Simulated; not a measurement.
# InF, PBE: a self-consistent calculation at fixed positions

Program: an electronic-structure code (development build), plane waves with its own PAW datasets. The cell is a known structure type with other elements put in, then strained and with its atoms displaced. It was generated, and needn't be a real material.

## Input

Lengths are in Å, energies in eV and positions fractional. Keys for the starting density, mixing and convergence are left out.

```yaml
crystal:
  lattice:
    - [0.008221, 2.790053, 2.79666]
    - [2.796013, 0.004487, 2.800395]
    - [2.822801, 2.820575, -0.022301]
  atoms:
    - { symbol: In, position: [0.963536, 0.030291, 0.99044] }
    - { symbol: F, position: [0.217263, 0.246643, 0.276449] }
kpoints:
  mp_grid: { grid: [6, 6, 6], shift: [0.0, 0.5, 0.0] }
magnetization:
  spin_polarized: false
scf:
  occupations: { method: fermi_dirac }
  lower_state_search: "off"
hamiltonian:
  pseudopotentials: { kind: paw }
  xc: pbe
basis:
  ecutwfc: 420
```

## Result

- Free energy: -6406.2787 eV per cell, -3203.1393 eV per atom (its zero depends on the PAW datasets)
- Energy extrapolated to zero smearing: -6406.2786 eV per cell
- Valence electrons: 20
- k-points at the start of the run: 108
- Spin: not polarised

Electrons near each atom are the smooth valence density's integral over a sphere (radii in Å: In 1.40, F 0.96). The spheres may overlap, only waves up to 11 Å⁻¹ are summed, and the values aren't ionic charges.

| Atom | Electrons |
|---|---|
| In 1 | 11.30 |
| F 2 | 6.67 |

Long-wave Fourier components of the smooth valence density, as its integral over the cell times exp(-iG·r), in electrons:

| h k l | d, Å | Re | Im |
|---|---|---|---|
| 0 0 1 | 3.271 | 7.15 | -5.19 |
| 1 1 1 | 3.236 | 7.66 | 6.49 |
| 0 1 0 | 3.229 | 8.01 | -7.21 |
| 1 0 0 | 3.224 | 8.97 | -3.77 |
| 1 1 0 | 2.809 | 1.98 | -0.91 |
| 0 1 1 | 2.805 | 1.84 | -0.16 |
| 1 0 1 | 2.803 | 1.55 | 1.82 |
| 1 1 2 | 1.995 | 8.65 | 0.34 |
| 0 1 -1 | 1.994 | 8.50 | -0.44 |
| 1 0 -1 | 1.992 | 8.37 | 2.24 |
| 1 2 1 | 1.979 | 8.60 | -0.11 |
| 2 1 1 | 1.975 | 8.22 | 2.54 |
| 1 -1 0 | 1.970 | 8.11 | 2.62 |
| 1 1 -1 | 1.703 | 4.90 | -3.06 |

This state isn't known to be the ground state.
